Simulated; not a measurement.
# FeC2N2S2Cr2O2Br2, r2SCAN: a self-consistent calculation at fixed positions

Program: an electronic-structure code (development build), plane waves with its own PAW datasets. The cell is a stack of two films. It was generated, and needn't be a real material.

## Input

Lengths are in Å, energies in eV and positions fractional. Keys for the starting density, mixing and convergence are left out.

```yaml
crystal:
  lattice:
    - [3.870989, -0.006083, 0.002782]
    - [-0.966337, 8.88043, 0.001293]
    - [0.005461, 0.001688, 7.565714]
  atoms:
    - { symbol: Fe, position: [0.610763, 0.970703, 0.305241] }
    - { symbol: C, position: [0.428994, 0.63519, 0.157701] }
    - { symbol: C, position: [0.756899, 0.317808, 0.439065] }
    - { symbol: "N", position: [0.517534, 0.746671, 0.251458] }
    - { symbol: "N", position: [0.680226, 0.207135, 0.33164] }
    - { symbol: S, position: [0.312685, 0.461615, 0.050456] }
    - { symbol: S, position: [0.096766, 0.012328, 0.067206] }
    - { symbol: Cr, position: [0.710882, 0.141871, 0.811825] }
    - { symbol: Cr, position: [0.213688, 0.325694, 0.60784] }
    - { symbol: O, position: [0.712752, 0.266684, 0.606519] }
    - { symbol: O, position: [0.218031, 0.203164, 0.830814] }
    - { symbol: Br, position: [0.695355, 0.917039, 0.611225] }
    - { symbol: Br, position: [0.215975, 0.551367, 0.808106] }
kpoints:
  mp_grid: { grid: [5, 2, 3], shift: [0.0, 0.0, 0.0] }
magnetization:
  spin_polarized: false
scf:
  occupations: { method: methfessel_paxton, width: 0.0319 }
  lower_state_search: "off"
hamiltonian:
  pseudopotentials: { kind: paw }
  xc: r2scan
basis:
  ecutwfc: 500
```

## Result

- Free energy: -21046.1031 eV per cell, -1618.9310 eV per atom (its zero depends on the PAW datasets)
- Energy extrapolated to zero smearing: -21046.1030 eV per cell
- Valence electrons: 100
- k-points at the start of the run: 16
- Spin: not polarised

Electrons near each atom are the smooth valence density's integral over a sphere (radii in Å: Fe 1.40, C 1.06, N 1.02, S 1.32, Cr 1.40, O 0.95, Br 1.40). The spheres may overlap, only waves up to 11 Å⁻¹ are summed, and the values aren't ionic charges.

| Atom | Electrons |
|---|---|
| Fe 1 | 15.37 |
| C 2 | 4.43 |
| C 3 | 4.90 |
| N 4 | 5.12 |
| N 5 | 5.07 |
| S 6 | 5.62 |
| S 7 | 5.07 |
| Cr 8 | 13.41 |
| Cr 9 | 13.54 |
| O 10 | 6.03 |
| O 11 | 5.65 |
| Br 12 | 6.11 |
| Br 13 | 6.32 |

Long-wave Fourier components of the smooth valence density, as its integral over the cell times exp(-iG·r), in electrons:

| h k l | d, Å | Re | Im |
|---|---|---|---|
| 0 1 0 | 8.879 | 15.3 | -27.5 |
| 0 0 1 | 7.566 | -8.39 | 6.92 |
| 0 1 1 | 5.760 | 21.7 | -0.36 |
| 0 1 -1 | 5.757 | -25.9 | 18.5 |
| 0 2 0 | 4.439 | -2.38 | 0.79 |
| 1 0 0 | 3.848 | -16.6 | 8.37 |
| 0 2 1 | 3.830 | 17.5 | -33.2 |
| 0 2 -1 | 3.828 | 3.41 | -5.21 |
| 0 0 2 | 3.783 | -18.8 | 1.25 |
| 1 -1 0 | 3.681 | -10.4 | 31.2 |
| 0 1 2 | 3.481 | -12.3 | 11.9 |
| 0 1 -2 | 3.480 | -14.6 | -15.9 |
| 1 0 1 | 3.432 | 12.3 | 4.12 |
| 1 0 -1 | 3.428 | -4.87 | -24.0 |

This state isn't known to be the ground state.
